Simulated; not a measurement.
# Cs2AgAuBr6, r2SCAN: a self-consistent calculation at fixed positions

Program: an electronic-structure code (development build), plane waves with its own PAW datasets. The cell is a known structure type with other elements put in, at an estimated volume. It was generated, and needn't be a real material.

## Input

Lengths are in Å, energies in eV and positions fractional. Keys for the starting density, mixing and convergence are left out.

```yaml
crystal:
  lattice:
    - [0.0, 5.418275, 5.418275]
    - [5.418275, 0.0, 5.418275]
    - [5.418275, 5.418275, 0.0]
  atoms:
    - { symbol: Cs, position: [0.25, 0.25, 0.25] }
    - { symbol: Cs, position: [0.75, 0.75, 0.75] }
    - { symbol: Ag, position: [0.5, 0.5, 0.5] }
    - { symbol: Au, position: [0.0, 0.0, 0.0] }
    - { symbol: Br, position: [0.76, 0.24, 0.24] }
    - { symbol: Br, position: [0.24, 0.76, 0.24] }
    - { symbol: Br, position: [0.24, 0.76, 0.76] }
    - { symbol: Br, position: [0.76, 0.24, 0.76] }
    - { symbol: Br, position: [0.24, 0.24, 0.76] }
    - { symbol: Br, position: [0.76, 0.76, 0.24] }
kpoints:
  mp_grid: { grid: [3, 3, 3], shift: [0.0, 0.0, 0.0] }
magnetization:
  spin_polarized: false
scf:
  occupations: { method: fermi_dirac }
  lower_state_search: "off"
hamiltonian:
  pseudopotentials: { kind: paw }
  xc: r2scan
basis:
  ecutwfc: 500
```

## Result

- Free energy: -48906.7947 eV per cell, -4890.6795 eV per atom (its zero depends on the PAW datasets)
- Energy extrapolated to zero smearing: -48906.7284 eV per cell
- Valence electrons: 98
- k-points at the start of the run: 4
- Spin: not polarised

Electrons near each atom are the smooth valence density's integral over a sphere (radii in Å: Cs 1.40, Ag 1.40, Au 1.40, Br 1.40). The spheres may overlap, only waves up to 11 Å⁻¹ are summed, and the values aren't ionic charges.

| Atom | Electrons |
|---|---|
| Cs 1 | 6.67 |
| Cs 2 | 6.67 |
| Ag 3 | 17.85 |
| Au 4 | 17.80 |
| Br 5 | 6.10 |
| Br 6 | 6.10 |
| Br 7 | 6.10 |
| Br 8 | 6.10 |
| Br 9 | 6.10 |
| Br 10 | 6.10 |

Long-wave Fourier components of the smooth valence density, as its integral over the cell times exp(-iG·r), in electrons:

| h k l | d, Å | Re | Im |
|---|---|---|---|
| 0 1 0 | 6.256 | 1.85 | 0.00 |
| 1 0 0 | 6.256 | 1.85 | 0.00 |
| 1 1 1 | 6.256 | 1.85 | 0.00 |
| 0 0 1 | 6.256 | 1.85 | 0.00 |
| 0 1 1 | 5.418 | 31.0 | 0.00 |
| 1 0 1 | 5.418 | 31.0 | 0.00 |
| 1 1 0 | 5.418 | 31.0 | 0.00 |
| 1 2 1 | 3.831 | 29.0 | 0.00 |
| 2 1 1 | 3.831 | 29.0 | 0.00 |
| 0 1 -1 | 3.831 | 29.0 | 0.00 |
| 1 0 -1 | 3.831 | 29.0 | 0.00 |
| 1 1 2 | 3.831 | 29.0 | 0.00 |
| 1 -1 0 | 3.831 | 29.0 | 0.00 |
| 0 1 2 | 3.267 | -1.29 | 0.00 |

This state isn't known to be the ground state.
